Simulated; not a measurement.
# O9SrTa2Bi2Pd, PBE: a self-consistent calculation at fixed positions

Program: an electronic-structure code (development build), plane waves with its own PAW datasets. The cell is a crystal's, with a point defect. It was generated, and needn't be a real material.

## Input

Lengths are in Å, energies in eV and positions fractional. Keys for the starting density, mixing and convergence are left out.

```yaml
crystal:
  lattice:
    - [-0.048185, 3.889888, -0.048316]
    - [3.821378, -0.048185, 0.054953]
    - [1.707548, 2.078276, -12.462239]
  atoms:
    - { symbol: O, position: [0.330685, 0.339481, 0.326466] }
    - { symbol: O, position: [0.646843, 0.649348, 0.675086] }
    - { symbol: Sr, position: [0.995943, 0.001633, 0.992297] }
    - { symbol: Ta, position: [0.439268, 0.414848, 0.179581] }
    - { symbol: Ta, position: [0.58986, 0.585939, 0.823407] }
    - { symbol: O, position: [0.499125, 0.509681, 0.999] }
    - { symbol: O, position: [0.734121, 0.252813, 0.501359] }
    - { symbol: O, position: [0.246891, 0.772539, 0.49998] }
    - { symbol: O, position: [0.922904, 0.419487, 0.159861] }
    - { symbol: O, position: [0.388864, 0.90469, 0.155759] }
    - { symbol: O, position: [0.078625, 0.573613, 0.848691] }
    - { symbol: O, position: [0.571329, 0.077406, 0.845227] }
    - { symbol: Bi, position: [0.204177, 0.194622, 0.594726] }
    - { symbol: Bi, position: [0.805385, 0.797052, 0.408351] }
    - { symbol: Pd, position: [0.177511, 0.168887, 0.789677] }
kpoints:
  mp_grid: { grid: [5, 5, 2], shift: [0.0, 0.5, 0.5] }
magnetization:
  spin_polarized: false
scf:
  occupations: { method: fermi_dirac }
  lower_state_search: "off"
hamiltonian:
  pseudopotentials: { kind: paw }
  xc: pbe
basis:
  ecutwfc: 420
```

## Result

- Free energy: -60283.3138 eV per cell, -4018.8876 eV per atom (its zero depends on the PAW datasets)
- Energy extrapolated to zero smearing: -60283.2994 eV per cell
- Valence electrons: 138
- k-points at the start of the run: 25
- Spin: not polarised

Electrons near each atom are the smooth valence density's integral over a sphere (radii in Å: O 0.95, Sr 1.40, Ta 1.40, Bi 1.40, Pd 1.40). The spheres may overlap, only waves up to 11 Å⁻¹ are summed, and the values aren't ionic charges.

| Atom | Electrons |
|---|---|
| O 1 | 5.73 |
| O 2 | 5.72 |
| Sr 3 | 8.20 |
| Ta 4 | 12.28 |
| Ta 5 | 12.57 |
| O 6 | 5.70 |
| O 7 | 5.73 |
| O 8 | 5.74 |
| O 9 | 5.83 |
| O 10 | 5.84 |
| O 11 | 6.02 |
| O 12 | 6.05 |
| Bi 13 | 12.90 |
| Bi 14 | 12.68 |
| Pd 15 | 18.78 |

Long-wave Fourier components of the smooth valence density, as its integral over the cell times exp(-iG·r), in electrons:

| h k l | d, Å | Re | Im |
|---|---|---|---|
| 0 0 1 | 12.459 | 2.66 | 17.4 |
| 0 0 2 | 6.229 | -7.76 | 8.70 |
| 0 0 3 | 4.153 | -31.3 | -8.16 |
| 1 0 1 | 3.856 | 1.38 | 2.61 |
| 1 0 0 | 3.827 | -7.00 | -12.6 |
| 0 1 0 | 3.791 | -5.78 | -11.4 |
| 0 1 1 | 3.759 | 0.34 | 4.72 |
| 1 0 2 | 3.555 | -1.04 | 14.3 |
| 0 1 -1 | 3.508 | -13.3 | -8.88 |
| 1 0 -1 | 3.489 | -12.3 | -7.39 |
| 0 1 2 | 3.433 | -0.30 | 13.7 |
| 0 0 4 | 3.115 | -5.58 | -7.60 |
| 1 0 3 | 3.103 | 13.3 | 2.80 |
| 0 1 -2 | 3.074 | 15.6 | 7.05 |

This state isn't known to be the ground state.
